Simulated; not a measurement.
# Nd2Cu2B2, r2SCAN +U: a self-consistent calculation at fixed positions

Program: an electronic-structure code (development build), plane waves with its own PAW datasets. The cell is a known structure type with other elements put in, then strained and with its atoms displaced. It was generated, and needn't be a real material.

## Input

Lengths are in Å, energies in eV and positions fractional. Keys for the starting density, mixing and convergence are left out.

```yaml
crystal:
  lattice:
    - [4.053199, 0.032641, 0.006487]
    - [-1.998331, 3.46586, 0.012945]
    - [0.012053, 0.034731, 7.540613]
  atoms:
    - { symbol: Nd, position: [0.991605, 0.018627, 0.98636] }
    - { symbol: Nd, position: [0.974799, 0.006908, 0.483786] }
    - { symbol: Cu, position: [0.311357, 0.63947, 0.246458] }
    - { symbol: Cu, position: [0.646916, 0.306192, 0.763586] }
    - { symbol: B, position: [0.359686, 0.677121, 0.739208] }
    - { symbol: B, position: [0.688963, 0.317306, 0.246628] }
kpoints:
  mp_grid: { grid: [5, 5, 3], shift: [0.0, 0.5, 0.5] }
magnetization:
  spin_polarized: false
scf:
  occupations: { method: fermi_dirac }
hamiltonian:
  pseudopotentials: { kind: paw }
  xc: r2scan
  hubbard:
    projectors: all-electron-ortho-atomic
    sites:
      - { species: Cu, l: d, u_eff: 6.62 }
      - { species: Nd, l: f, u_eff: 5.53 }
basis:
  ecutwfc: 500
```

## Result

- Free energy: -28254.2165 eV per cell, -4709.0361 eV per atom (its zero depends on the PAW datasets)
- Energy extrapolated to zero smearing: -28254.0744 eV per cell
- Valence electrons: 72
- k-points at the start of the run: 38
- Spin: not polarised

Electrons near each atom are the smooth valence density's integral over a sphere (radii in Å: Nd 1.40, Cu 1.40, B 1.15). The spheres may overlap, only waves up to 11 Å⁻¹ are summed, and the values aren't ionic charges.

| Atom | Electrons |
|---|---|
| Nd 1 | 11.52 |
| Nd 2 | 11.51 |
| Cu 3 | 18.75 |
| Cu 4 | 18.75 |
| B 5 | 2.46 |
| B 6 | 2.50 |

Eigenvalues of the Hubbard occupation matrices (for one spin):

- Nd 1 4f: 0.00 0.00 0.00 0.01 0.01 0.65 0.99
- Nd 2 4f: 0.00 0.00 0.00 0.01 0.01 0.64 0.99
- Cu 3 3d: 0.97 0.97 0.98 0.98 0.98
- Cu 4 3d: 0.97 0.97 0.98 0.98 0.98

Long-wave Fourier components of the smooth valence density, as its integral over the cell times exp(-iG·r), in electrons:

| h k l | d, Å | Re | Im |
|---|---|---|---|
| 0 0 1 | 7.540 | 1.84 | -0.27 |
| 0 0 2 | 3.770 | -19.1 | 4.81 |
| 1 0 0 | 3.528 | -1.50 | -0.06 |
| 0 1 0 | 3.482 | -1.35 | -3.94 |
| 1 -1 0 | 3.478 | -2.43 | 3.86 |
| 1 0 1 | 3.204 | -24.0 | -3.82 |
| 1 0 -1 | 3.186 | 22.4 | 4.00 |
| 0 1 1 | 3.172 | 22.2 | 2.69 |
| 1 -1 -1 | 3.161 | -24.2 | -0.46 |
| 1 -1 1 | 3.156 | 22.6 | -1.77 |
| 0 1 -1 | 3.150 | -23.4 | -5.84 |
| 1 0 2 | 2.585 | 21.8 | 3.70 |
| 0 1 2 | 2.570 | 27.3 | 2.96 |
| 1 0 -2 | 2.567 | 27.0 | 1.93 |

This state isn't known to be the ground state.
